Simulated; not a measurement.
# Rh4Lu2Si4, a composed functional: a self-consistent calculation at fixed positions

Program: an electronic-structure code (development build), plane waves with its own PAW datasets. The cell is strained, with displaced atoms. It was generated, and needn't be a real material.

## Input

Lengths are in Å, energies in eV and positions fractional. Keys for the starting density, mixing and convergence are left out.

```yaml
crystal:
  lattice:
    - [-2.011061, 1.927798, 4.895572]
    - [3.993178, -0.004314, -0.009982]
    - [-0.008628, 7.951818, -0.101015]
  atoms:
    - { symbol: Rh, position: [0.494331, 0.251078, 0.637298] }
    - { symbol: Rh, position: [0.513129, 0.240698, 0.137258] }
    - { symbol: Rh, position: [0.493414, 0.749303, 0.894669] }
    - { symbol: Rh, position: [0.502686, 0.769223, 0.376622] }
    - { symbol: Lu, position: [0.027906, 0.001614, 0.996415] }
    - { symbol: Lu, position: [0.017707, 0.012796, 0.492803] }
    - { symbol: Si, position: [0.703522, 0.313586, 0.318063] }
    - { symbol: Si, position: [0.727453, 0.359159, 0.830879] }
    - { symbol: Si, position: [0.255845, 0.645079, 0.188634] }
    - { symbol: Si, position: [0.298207, 0.646523, 0.676328] }
kpoints:
  mp_grid: { grid: [4, 5, 3], shift: [0.5, 0.0, 0.5] }
magnetization:
  spin_polarized: false
scf:
  occupations: { method: fermi_dirac }
  lower_state_search: "off"
hamiltonian:
  pseudopotentials: { kind: paw }
  xc:
    exchange: { pbe: { weight: 1.0, kappa: 1.247, mu: 0.2558 } }
    correlation: lyp
basis:
  ecutwfc: 420
```

## Result

- Free energy: -57881.7282 eV per cell, -5788.1728 eV per atom (its zero depends on the PAW datasets)
- Energy extrapolated to zero smearing: -57881.6485 eV per cell
- Valence electrons: 134
- k-points at the start of the run: 30
- Spin: not polarised

Electrons near each atom are the smooth valence density's integral over a sphere (radii in Å: Rh 1.40, Lu 1.40, Si 1.40). The spheres may overlap, only waves up to 11 Å⁻¹ are summed, and the values aren't ionic charges.

| Atom | Electrons |
|---|---|
| Rh 1 | 16.92 |
| Rh 2 | 17.07 |
| Rh 3 | 16.90 |
| Rh 4 | 17.06 |
| Lu 5 | 22.87 |
| Lu 6 | 22.83 |
| Si 7 | 4.98 |
| Si 8 | 4.13 |
| Si 9 | 4.22 |
| Si 10 | 4.38 |

Long-wave Fourier components of the smooth valence density, as its integral over the cell times exp(-iG·r), in electrons:

| h k l | d, Å | Re | Im |
|---|---|---|---|
| 0 0 1 | 7.436 | 1.21 | -2.09 |
| 1 0 1 | 4.995 | 0.87 | -0.08 |
| 1 0 0 | 4.915 | -16.6 | -5.77 |
| 0 0 2 | 3.718 | 33.2 | 2.72 |
| 1 -1 0 | 3.706 | 29.9 | -3.54 |
| 0 1 0 | 3.693 | 36.3 | -1.99 |
| 1 0 2 | 3.653 | 34.8 | -2.90 |
| 1 0 -1 | 3.560 | -2.17 | -1.01 |
| 1 -1 1 | 3.510 | -0.18 | 0.56 |
| 0 1 1 | 3.498 | 0.02 | -0.17 |
| 1 -1 -1 | 3.153 | -2.05 | -3.86 |
| 0 1 -1 | 3.145 | -1.28 | 4.27 |
| 1 -1 2 | 2.820 | -3.58 | 4.15 |
| 0 1 2 | 2.814 | -3.65 | 7.39 |

This state isn't known to be the ground state.
